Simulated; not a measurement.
# Si2Mo10B4, r2SCAN: a self-consistent calculation at fixed positions

Program: an electronic-structure code (development build), plane waves with its own PAW datasets. The cell is disordered. It was generated, and needn't be a real material.

## Input

Lengths are in Å, energies in eV and positions fractional. Keys for the starting density, mixing and convergence are left out.

```yaml
crystal:
  lattice:
    - [6.263826, -0.473507, -0.31475]
    - [-0.27109, 7.373595, 0.30457]
    - [1.903912, 0.566916, 4.678731]
  atoms:
    - { symbol: Si, position: [0.762606, 0.63912, 0.582249] }
    - { symbol: Si, position: [0.821025, 0.09944, 0.59326] }
    - { symbol: Mo, position: [0.60837, 0.411935, 0.000575] }
    - { symbol: Mo, position: [0.81523, 0.913384, 0.244259] }
    - { symbol: Mo, position: [0.463506, 0.082521, 0.329018] }
    - { symbol: Mo, position: [0.035866, 0.670794, 0.983717] }
    - { symbol: Mo, position: [0.434212, 0.127366, 0.830214] }
    - { symbol: Mo, position: [0.135603, 0.804687, 0.423798] }
    - { symbol: Mo, position: [0.474957, 0.776009, 0.869084] }
    - { symbol: Mo, position: [0.966842, 0.244863, 0.926134] }
    - { symbol: Mo, position: [0.481077, 0.630785, 0.368698] }
    - { symbol: Mo, position: [0.991993, 0.417944, 0.426379] }
    - { symbol: B, position: [0.225773, 0.275049, 0.137042] }
    - { symbol: B, position: [0.324722, 0.339019, 0.415324] }
    - { symbol: B, position: [0.61585, 0.392414, 0.540101] }
    - { symbol: B, position: [0.055331, 0.999956, 0.726033] }
kpoints:
  mp_grid: { grid: [3, 3, 4], shift: [0.5, 0.0, 0.0] }
magnetization:
  spin_polarized: false
scf:
  occupations: { method: fermi_dirac }
  lower_state_search: "off"
hamiltonian:
  pseudopotentials: { kind: paw }
  xc: r2scan
basis:
  ecutwfc: 500
```

## Result

- Free energy: -51570.6677 eV per cell, -3223.1667 eV per atom (its zero depends on the PAW datasets)
- Energy extrapolated to zero smearing: -51570.4897 eV per cell
- Valence electrons: 160
- k-points at the start of the run: 19
- Spin: not polarised

Electrons near each atom are the smooth valence density's integral over a sphere (radii in Å: Si 1.40, Mo 1.40, B 1.15). The spheres may overlap, only waves up to 11 Å⁻¹ are summed, and the values aren't ionic charges.

| Atom | Electrons |
|---|---|
| Si 1 | 4.80 |
| Si 2 | 4.16 |
| Mo 3 | 13.12 |
| Mo 4 | 13.13 |
| Mo 5 | 13.02 |
| Mo 6 | 12.70 |
| Mo 7 | 13.13 |
| Mo 8 | 13.06 |
| Mo 9 | 12.83 |
| Mo 10 | 12.92 |
| Mo 11 | 13.12 |
| Mo 12 | 13.22 |
| B 13 | 3.11 |
| B 14 | 3.17 |
| B 15 | 3.12 |
| B 16 | 2.94 |

Long-wave Fourier components of the smooth valence density, as its integral over the cell times exp(-iG·r), in electrons:

| h k l | d, Å | Re | Im |
|---|---|---|---|
| 0 1 0 | 7.214 | 0.23 | 4.48 |
| 1 0 0 | 5.878 | -6.32 | 0.79 |
| 1 -1 0 | 4.983 | -12.5 | -6.00 |
| 0 0 1 | 4.737 | 5.33 | -12.3 |
| 1 0 1 | 4.511 | 0.20 | 3.91 |
| 0 1 1 | 4.340 | 7.87 | -7.10 |
| 1 1 0 | 4.224 | -1.13 | -2.29 |
| 1 1 1 | 3.906 | 16.4 | -0.62 |
| 1 -1 1 | 3.749 | 3.86 | -8.80 |
| 0 1 -1 | 3.665 | -9.35 | -7.66 |
| 0 2 0 | 3.607 | -13.3 | -0.93 |
| 1 -2 0 | 3.333 | 3.65 | -5.90 |
| 1 0 -1 | 3.196 | -5.07 | 9.29 |
| 1 -1 -1 | 3.186 | -0.79 | 3.34 |

This state isn't known to be the ground state.
